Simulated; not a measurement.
# Fe2O6Bi2, PBE: a self-consistent calculation at fixed positions

Program: an electronic-structure code (development build), plane waves with its own PAW datasets. The cell matches entry 1531017 of the Crystallography Open Database, at 1.019 times its volume per atom.

## Input

Lengths are in Å, energies in eV and positions fractional. Keys for the starting density, mixing and convergence are left out.

```yaml
crystal:
  lattice:
    - [3.97735236, 0.0, 0.0]
    - [0.05553398, 7.95450344, 0.0]
    - [0.02776699, 0.02757577, 3.97716114]
  atoms:
    - { symbol: Fe, position: [0.5, 0.25, 0.5], spin: 4.0 }
    - { symbol: Fe, position: [0.5, 0.75, 0.5], spin: 4.0 }
    - { symbol: O, position: [0.0, 0.25, 0.5] }
    - { symbol: O, position: [0.0, 0.75, 0.5] }
    - { symbol: O, position: [0.5, 0.0, 0.5] }
    - { symbol: O, position: [0.5, 0.5, 0.5] }
    - { symbol: O, position: [0.5, 0.25, 0.0] }
    - { symbol: O, position: [0.5, 0.75, 0.0] }
    - { symbol: Bi, position: [0.0, 0.0, 0.0] }
    - { symbol: Bi, position: [0.0, 0.5, 0.0] }
kpoints:
  mp_grid: { grid: [5, 3, 5], shift: [0.0, 0.0, 0.0] }
magnetization:
  spin_polarized: true
scf:
  occupations: { method: tetrahedron }
hamiltonian:
  pseudopotentials: { kind: paw }
  xc: pbe
basis:
  ecutwfc: 420
```

## Result

- Free energy: -37153.7922 eV per cell, -3715.3792 eV per atom (its zero depends on the PAW datasets)
- Valence electrons: 98
- k-points at the start of the run: 24
- Spin: collinear
- Total spin moment of the cell: about 7.0 μB

Electrons near each atom are the smooth valence density's integral over a sphere (radii in Å: Fe 1.40, O 0.95, Bi 1.40). The spheres may overlap, only waves up to 11 Å⁻¹ are summed, and the values aren't ionic charges. The spin moments are the program's own, from other spheres that don't overlap.

| Atom | Electrons | Spin moment, μB |
|---|---|---|
| Fe 1 | 16.15 | 2.93 |
| Fe 2 | 16.15 | 2.93 |
| O 3 | 5.60 | 0.10 |
| O 4 | 5.60 | 0.10 |
| O 5 | 5.59 | 0.09 |
| O 6 | 5.59 | 0.09 |
| O 7 | 5.60 | 0.10 |
| O 8 | 5.60 | 0.10 |
| Bi 9 | 12.33 | -0.01 |
| Bi 10 | 12.33 | -0.01 |

Long-wave Fourier components of the smooth valence density, as its integral over the cell times exp(-iG·r), in electrons:

| h k l | d, Å | Re | Im |
|---|---|---|---|
| 0 0 1 | 3.977 | -16.1 | 0.00 |
| 1 0 0 | 3.977 | -16.1 | 0.00 |
| 0 2 0 | 3.977 | -16.1 | 0.00 |
| 1 0 1 | 2.822 | 27.7 | 0.00 |
| 0 2 1 | 2.822 | 27.7 | 0.00 |
| 1 2 0 | 2.822 | 27.7 | 0.00 |
| 1 0 -1 | 2.803 | 27.5 | 0.00 |
| 0 2 -1 | 2.803 | 27.5 | 0.00 |
| 1 -2 0 | 2.803 | 27.5 | 0.00 |
| 1 2 1 | 2.312 | 13.8 | 0.00 |
| 1 2 -1 | 2.291 | 13.6 | 0.00 |
| 1 -2 -1 | 2.291 | 13.6 | 0.00 |
| 1 -2 1 | 2.291 | 13.6 | 0.00 |
| 0 0 2 | 1.989 | 43.2 | 0.00 |

This state isn't known to be the ground state.
